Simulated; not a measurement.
# W4Zr2, PBEsol: a self-consistent calculation at fixed positions

Program: an electronic-structure code (development build), plane waves with its own PAW datasets. The cell is a crystal's, with a point defect. It was generated, and needn't be a real material.

## Input

Lengths are in Å, energies in eV and positions fractional. Keys for the starting density, mixing and convergence are left out.

```yaml
crystal:
  lattice:
    - [0.050254, 3.840473, 3.883913]
    - [3.878745, 0.034202, 3.899966]
    - [3.863008, 3.840789, 0.049939]
  atoms:
    - { symbol: W, position: [0.995175, 0.976155, 0.038641] }
    - { symbol: Zr, position: [0.262608, 0.240346, 0.248647] }
    - { symbol: Zr, position: [0.605295, 0.593793, 0.664299] }
    - { symbol: W, position: [0.14351, 0.618523, 0.63561] }
    - { symbol: W, position: [0.644209, 0.58203, 0.119591] }
    - { symbol: W, position: [0.632863, 0.124901, 0.626401] }
kpoints:
  mp_grid: { grid: [4, 4, 4], shift: [0.0, 0.5, 0.0] }
magnetization:
  spin_polarized: false
scf:
  occupations: { method: fermi_dirac, width: 0.0432 }
  lower_state_search: "off"
hamiltonian:
  pseudopotentials: { kind: paw }
  xc: pbesol
basis:
  ecutwfc: 420
```

## Result

- Free energy: -49280.9820 eV per cell, -8213.4970 eV per atom (its zero depends on the PAW datasets)
- Energy extrapolated to zero smearing: -49280.9708 eV per cell
- Valence electrons: 80
- k-points at the start of the run: 32
- Spin: not polarised

Electrons near each atom are the smooth valence density's integral over a sphere (radii in Å: W 1.40, Zr 1.40). The spheres may overlap, only waves up to 11 Å⁻¹ are summed, and the values aren't ionic charges.

| Atom | Electrons |
|---|---|
| W 1 | 12.01 |
| Zr 2 | 9.96 |
| Zr 3 | 10.62 |
| W 4 | 12.63 |
| W 5 | 12.63 |
| W 6 | 12.61 |

Long-wave Fourier components of the smooth valence density, as its integral over the cell times exp(-iG·r), in electrons:

| h k l | d, Å | Re | Im |
|---|---|---|---|
| 1 1 1 | 4.492 | -5.89 | -7.24 |
| 0 1 0 | 4.439 | -5.70 | 2.59 |
| 0 0 1 | 4.415 | -0.82 | 4.46 |
| 1 0 0 | 4.414 | -4.02 | 4.76 |
| 1 1 0 | 3.866 | 6.58 | 3.92 |
| 0 1 1 | 3.845 | -1.70 | -0.18 |
| 1 0 1 | 3.823 | 2.52 | 0.09 |
| 1 2 1 | 2.750 | 12.5 | 2.04 |
| 2 1 1 | 2.731 | 13.2 | -0.32 |
| 1 1 2 | 2.723 | 12.6 | -4.21 |
| 0 1 -1 | 2.707 | 9.46 | 4.10 |
| 1 0 -1 | 2.704 | 9.75 | 4.21 |
| 1 -1 0 | 2.699 | 9.79 | -3.00 |
| 2 2 1 | 2.346 | 10.2 | -11.3 |

This state isn't known to be the ground state.
